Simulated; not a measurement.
# Nd4O6Pb4, BLYP: a self-consistent calculation at fixed positions

Program: an electronic-structure code (development build), plane waves with its own PAW datasets. The cell is a known structure type with other elements put in, at an estimated volume. It was generated, and needn't be a real material.

## Input

Lengths are in Å, energies in eV and positions fractional. Keys for the starting density, mixing and convergence are left out.

```yaml
crystal:
  lattice:
    - [-4.055558, 4.055558, 4.055558]
    - [4.055558, -4.055558, 4.055558]
    - [4.055558, 4.055558, -4.055558]
  atoms:
    - { symbol: Nd, position: [0.0464, 0.0464, 0.0464] }
    - { symbol: Nd, position: [0.5, 0.0, 0.4536] }
    - { symbol: Nd, position: [0.4536, 0.5, 0.0] }
    - { symbol: Nd, position: [0.0, 0.4536, 0.5] }
    - { symbol: O, position: [0.25, 0.5387, 0.2887] }
    - { symbol: O, position: [0.75, 0.9613, 0.2113] }
    - { symbol: O, position: [0.2887, 0.25, 0.5387] }
    - { symbol: O, position: [0.2113, 0.75, 0.9613] }
    - { symbol: O, position: [0.5387, 0.2887, 0.25] }
    - { symbol: O, position: [0.9613, 0.2113, 0.75] }
    - { symbol: Pb, position: [0.5124, 0.5124, 0.5124] }
    - { symbol: Pb, position: [0.5, 0.0, 0.9876] }
    - { symbol: Pb, position: [0.9876, 0.5, 0.0] }
    - { symbol: Pb, position: [0.0, 0.9876, 0.5] }
kpoints:
  mp_grid: { grid: [3, 3, 3], shift: [0.5, 0.5, 0.5] }
magnetization:
  spin_polarized: false
scf:
  occupations: { method: fermi_dirac }
  lower_state_search: "off"
hamiltonian:
  pseudopotentials: { kind: paw }
  xc: blyp
basis:
  ecutwfc: 420
```

## Result

- Free energy: -80551.9591 eV per cell, -5753.7114 eV per atom (its zero depends on the PAW datasets)
- Energy extrapolated to zero smearing: -80550.8423 eV per cell
- Valence electrons: 148
- k-points at the start of the run: 4
- Spin: not polarised

Electrons near each atom are the smooth valence density's integral over a sphere (radii in Å: Nd 1.40, O 0.95, Pb 1.40). The spheres may overlap, only waves up to 11 Å⁻¹ are summed, and the values aren't ionic charges.

| Atom | Electrons |
|---|---|
| Nd 1 | 11.58 |
| Nd 2 | 11.58 |
| Nd 3 | 11.58 |
| Nd 4 | 11.58 |
| O 5 | 5.73 |
| O 6 | 5.73 |
| O 7 | 5.73 |
| O 8 | 5.73 |
| O 9 | 5.73 |
| O 10 | 5.73 |
| Pb 11 | 12.41 |
| Pb 12 | 12.41 |
| Pb 13 | 12.41 |
| Pb 14 | 12.41 |

Long-wave Fourier components of the smooth valence density, as its integral over the cell times exp(-iG·r), in electrons:

| h k l | d, Å | Re | Im |
|---|---|---|---|
| 0 0 1 | 5.735 | 0.00 | -12.5 |
| 0 1 0 | 5.735 | 0.00 | -12.5 |
| 0 1 -1 | 5.735 | 0.00 | 12.5 |
| 1 0 0 | 5.735 | 0.00 | -12.5 |
| 1 0 -1 | 5.735 | 0.00 | -12.5 |
| 1 -1 0 | 5.735 | 0.00 | 12.5 |
| 1 1 -1 | 4.056 | -13.5 | 0.00 |
| 1 -1 1 | 4.056 | -13.5 | 0.00 |
| 1 -1 -1 | 4.056 | -13.5 | 0.00 |
| 0 1 1 | 3.311 | 3.11 | 5.88 |
| 0 1 -2 | 3.311 | 3.11 | 5.88 |
| 0 2 -1 | 3.311 | -3.11 | 5.88 |
| 1 0 1 | 3.311 | 3.11 | 5.88 |
| 1 0 -2 | 3.311 | -3.11 | -5.88 |

This state isn't known to be the ground state.
